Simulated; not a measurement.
# Ba2CaOsO6, r2SCAN +U: a self-consistent calculation at fixed positions

Program: an electronic-structure code (development build), plane waves with its own PAW datasets. The cell is a slab in vacuum. It was generated, and needn't be a real material.

## Input

Lengths are in Å, energies in eV and positions fractional. Keys for the starting density, mixing and convergence are left out.

```yaml
crystal:
  lattice:
    - [5.902685, 0.0, 0.0]
    - [2.991129, 5.149323, 0.0]
    - [0.0, 0.0, 13.820767]
  atoms:
    - { symbol: Ba, position: [0.477901, 0.442269, 0.228336] }
    - { symbol: Ba, position: [0.749258, 0.796117, 0.042574] }
    - { symbol: Ca, position: [0.765512, 0.816752, 0.295933] }
    - { symbol: Os, position: [0.139464, 0.143697, 0.113007] }
    - { symbol: O, position: [0.410181, 0.970037, 0.199911] }
    - { symbol: O, position: [0.288348, 0.2882, 0.033574] }
    - { symbol: O, position: [0.82598, 0.276126, 0.05757] }
    - { symbol: O, position: [0.907316, 0.974259, 0.218776] }
    - { symbol: O, position: [0.947045, 0.433679, 0.204202] }
    - { symbol: O, position: [0.288692, 0.787896, 0.05348] }
kpoints:
  mp_grid: { grid: [4, 4, 1], shift: [0.5, 0.5, 0.0] }
magnetization:
  spin_polarized: true
scf:
  occupations: { method: fermi_dirac, width: 0.0296 }
hamiltonian:
  pseudopotentials: { kind: paw }
  xc: r2scan
  hubbard:
    projectors: all-electron-ortho-atomic
    sites: [{ species: Os, l: d, u_eff: 3.37 }]
basis:
  ecutwfc: 500
```

## Result

- Free energy: -28558.9486 eV per cell, -2855.8949 eV per atom (its zero depends on the PAW datasets)
- Energy extrapolated to zero smearing: -28558.9436 eV per cell
- Valence electrons: 82
- k-points at the start of the run: 8
- Spin: collinear
- Total spin moment of the cell: about 2.0 μB

Electrons near each atom are the smooth valence density's integral over a sphere (radii in Å: Ba 1.40, Ca 1.40, Os 1.40, O 0.95). The spheres may overlap, only waves up to 11 Å⁻¹ are summed, and the values aren't ionic charges. The spin moments are the program's own, from other spheres that don't overlap.

| Atom | Electrons | Spin moment, μB |
|---|---|---|
| Ba 1 | 7.32 | 0.01 |
| Ba 2 | 7.33 | 0.01 |
| Ca 3 | 9.07 | 0.01 |
| Os 4 | 15.79 | 0.70 |
| O 5 | 5.78 | 0.02 |
| O 6 | 5.63 | 0.10 |
| O 7 | 5.74 | 0.08 |
| O 8 | 5.69 | -0.01 |
| O 9 | 5.69 | 0.08 |
| O 10 | 5.58 | 0.15 |

Eigenvalues of the Hubbard occupation matrices (spin up; spin down):

- Os 4 5d: 0.48 0.49 0.54 0.95 0.96; 0.39 0.44 0.45 0.46 0.49

Long-wave Fourier components of the smooth valence density, as its integral over the cell times exp(-iG·r), in electrons:

| h k l | d, Å | Re | Im |
|---|---|---|---|
| 0 0 1 | 13.821 | 41.4 | -53.7 |
| 0 0 2 | 6.910 | -6.88 | -34.1 |
| 0 1 0 | 5.149 | 11.8 | -4.69 |
| 1 1 0 | 5.138 | -9.28 | -10.8 |
| 1 0 0 | 5.104 | 7.63 | -0.46 |
| 0 1 1 | 4.825 | 4.43 | -17.3 |
| 0 1 -1 | 4.825 | 7.87 | -0.84 |
| 1 1 1 | 4.816 | -8.35 | -6.70 |
| 1 1 -1 | 4.816 | 3.27 | -18.3 |
| 1 0 1 | 4.788 | 8.27 | -14.2 |
| 1 0 -1 | 4.788 | 2.73 | -3.79 |
| 0 0 3 | 4.607 | -0.58 | -4.99 |
| 0 1 2 | 4.129 | -13.5 | -11.6 |
| 0 1 -2 | 4.129 | 11.4 | 2.02 |

This state isn't known to be the ground state.
